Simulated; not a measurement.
# F2V6As2, PBE: a self-consistent calculation at fixed positions

Program: an electronic-structure code (development build), plane waves with its own PAW datasets. The cell is a known structure type with other elements put in, then strained and with its atoms displaced. It was generated, and needn't be a real material.

## Input

Lengths are in Å, energies in eV and positions fractional. Keys for the starting density, mixing and convergence are left out.

```yaml
crystal:
  lattice:
    - [3.278036, 5.7e-05, -0.013249]
    - [1.638925, -5.342699, -0.024845]
    - [0.032611, -0.027669, -8.149192]
  atoms:
    - { symbol: F, position: [0.518723, 0.989355, 0.984364] }
    - { symbol: F, position: [0.501632, 0.983675, 0.529981] }
    - { symbol: V, position: [0.027275, 0.763586, 0.948642] }
    - { symbol: V, position: [0.808387, 0.29549, 0.427695] }
    - { symbol: V, position: [0.920541, 0.230753, 0.051684] }
    - { symbol: V, position: [0.135063, 0.742697, 0.544784] }
    - { symbol: As, position: [0.748124, 0.462965, 0.766201] }
    - { symbol: As, position: [0.283558, 0.506014, 0.226729] }
    - { symbol: V, position: [0.459457, 0.110601, 0.749525] }
    - { symbol: V, position: [0.486754, 0.930687, 0.226801] }
kpoints:
  mp_grid: { grid: [6, 4, 3], shift: [0.0, 0.5, 0.5] }
magnetization:
  spin_polarized: false
scf:
  occupations: { method: fermi_dirac }
  lower_state_search: "off"
hamiltonian:
  pseudopotentials: { kind: paw }
  xc: pbe
basis:
  ecutwfc: 420
```

## Result

- Free energy: -28799.2213 eV per cell, -2879.9221 eV per atom (its zero depends on the PAW datasets)
- Energy extrapolated to zero smearing: -28798.9804 eV per cell
- Valence electrons: 122
- k-points at the start of the run: 36
- Spin: not polarised

Electrons near each atom are the smooth valence density's integral over a sphere (radii in Å: F 0.96, V 1.40, As 1.40). The spheres may overlap, only waves up to 11 Å⁻¹ are summed, and the values aren't ionic charges.

| Atom | Electrons |
|---|---|
| F 1 | 6.90 |
| F 2 | 6.78 |
| V 3 | 12.60 |
| V 4 | 11.99 |
| V 5 | 12.34 |
| V 6 | 12.02 |
| As 7 | 14.29 |
| As 8 | 14.30 |
| V 9 | 12.50 |
| V 10 | 12.17 |

Long-wave Fourier components of the smooth valence density, as its integral over the cell times exp(-iG·r), in electrons:

| h k l | d, Å | Re | Im |
|---|---|---|---|
| 0 0 1 | 8.149 | 5.72 | 0.11 |
| 0 1 0 | 5.343 | 4.13 | -3.41 |
| 0 1 1 | 4.482 | 3.83 | 0.92 |
| 0 1 -1 | 4.454 | 3.34 | -2.41 |
| 0 0 2 | 4.074 | -0.89 | -2.49 |
| 0 1 2 | 3.251 | 18.1 | 3.06 |
| 0 1 -2 | 3.229 | 13.0 | 11.7 |
| 1 0 0 | 3.134 | -4.82 | 2.29 |
| 1 1 0 | 3.134 | -0.51 | 1.25 |
| 1 1 1 | 2.934 | -2.39 | -3.29 |
| 1 0 1 | 2.931 | -6.03 | 2.60 |
| 1 0 -1 | 2.920 | 16.7 | 0.50 |
| 1 1 -1 | 2.916 | -8.54 | 4.76 |
| 0 0 3 | 2.716 | -7.55 | 0.96 |

This state isn't known to be the ground state.
